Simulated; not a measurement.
# SnCs2I5Ca, a composed functional: a self-consistent calculation at fixed positions

Program: an electronic-structure code (development build), plane waves with its own PAW datasets. The cell is a crystal's, with a point defect. It was generated, and needn't be a real material.

## Input

Lengths are in Å, energies in eV and positions fractional. Keys for the starting density, mixing and convergence are left out.

```yaml
crystal:
  lattice:
    - [0.007442, 5.605788, 5.696931]
    - [5.807547, -0.159354, 5.863727]
    - [5.685845, 5.650882, -0.037652]
  atoms:
    - { symbol: Sn, position: [0.973816, 0.011563, 0.010556] }
    - { symbol: Cs, position: [0.220599, 0.302239, 0.224788] }
    - { symbol: Cs, position: [0.801147, 0.74453, 0.735526] }
    - { symbol: I, position: [0.72064, 0.261909, 0.233045] }
    - { symbol: I, position: [0.270476, 0.711577, 0.214299] }
    - { symbol: Ca, position: [0.209668, 0.785777, 0.767481] }
    - { symbol: I, position: [0.805138, 0.261567, 0.738379] }
    - { symbol: I, position: [0.25248, 0.202443, 0.800306] }
    - { symbol: I, position: [0.739746, 0.749058, 0.289056] }
kpoints:
  mp_grid: { grid: [2, 2, 2], shift: [0, 0, 0] }
magnetization:
  spin_polarized: false
scf:
  occupations: { method: gaussian, width: 0.0186 }
hamiltonian:
  pseudopotentials: { kind: paw }
  xc:
    exchange: pbe
    correlation: pbe
    exx: [{ coeff: 0.245, omega: 1.024 }, { coeff: 0.06 }]
basis:
  ecutwfc: 420
```

## Result

The hybrid ran on the mesh above. Its free energy and density were then corrected to a 3×3×3 mesh, by adding the change that a PBE run showed between the two meshes.

- Free energy: -56783.9191 eV per cell, -6309.3243 eV per atom (its zero depends on the PAW datasets)
- Valence electrons: 127
- k-points at the start of the run: 8
- Spin: not polarised

Electrons near each atom are the smooth valence density's integral over a sphere (radii in Å: Sn 1.40, Cs 1.40, I 1.40, Ca 1.40). The spheres may overlap, only waves up to 11 Å⁻¹ are summed, and the values aren't ionic charges.

| Atom | Electrons |
|---|---|
| Sn 1 | 12.51 |
| Cs 2 | 6.69 |
| Cs 3 | 6.68 |
| I 4 | 15.14 |
| I 5 | 15.14 |
| Ca 6 | 8.41 |
| I 7 | 15.22 |
| I 8 | 15.17 |
| I 9 | 15.13 |

Long-wave Fourier components of the smooth valence density, as its integral over the cell times exp(-iG·r), in electrons:

| h k l | d, Å | Re | Im |
|---|---|---|---|
| 0 1 0 | 6.811 | 10.1 | -7.15 |
| 0 0 1 | 6.622 | 18.5 | -7.51 |
| 1 1 1 | 6.564 | 26.9 | -6.24 |
| 1 0 0 | 6.555 | 16.7 | 7.66 |
| 1 1 0 | 5.795 | 20.9 | -3.75 |
| 0 1 1 | 5.741 | 33.4 | 3.84 |
| 1 0 1 | 5.705 | 20.9 | 0.90 |
| 0 1 -1 | 4.139 | -9.41 | -14.5 |
| 1 2 1 | 4.124 | -2.21 | -1.67 |
| 1 -1 0 | 4.086 | 0.83 | 1.40 |
| 1 0 -1 | 4.035 | -0.73 | -20.0 |
| 1 1 2 | 4.008 | 1.26 | -15.3 |
| 2 1 1 | 3.996 | -10.1 | 13.8 |
| 1 2 0 | 3.549 | -3.19 | -6.60 |

This state isn't known to be the ground state.
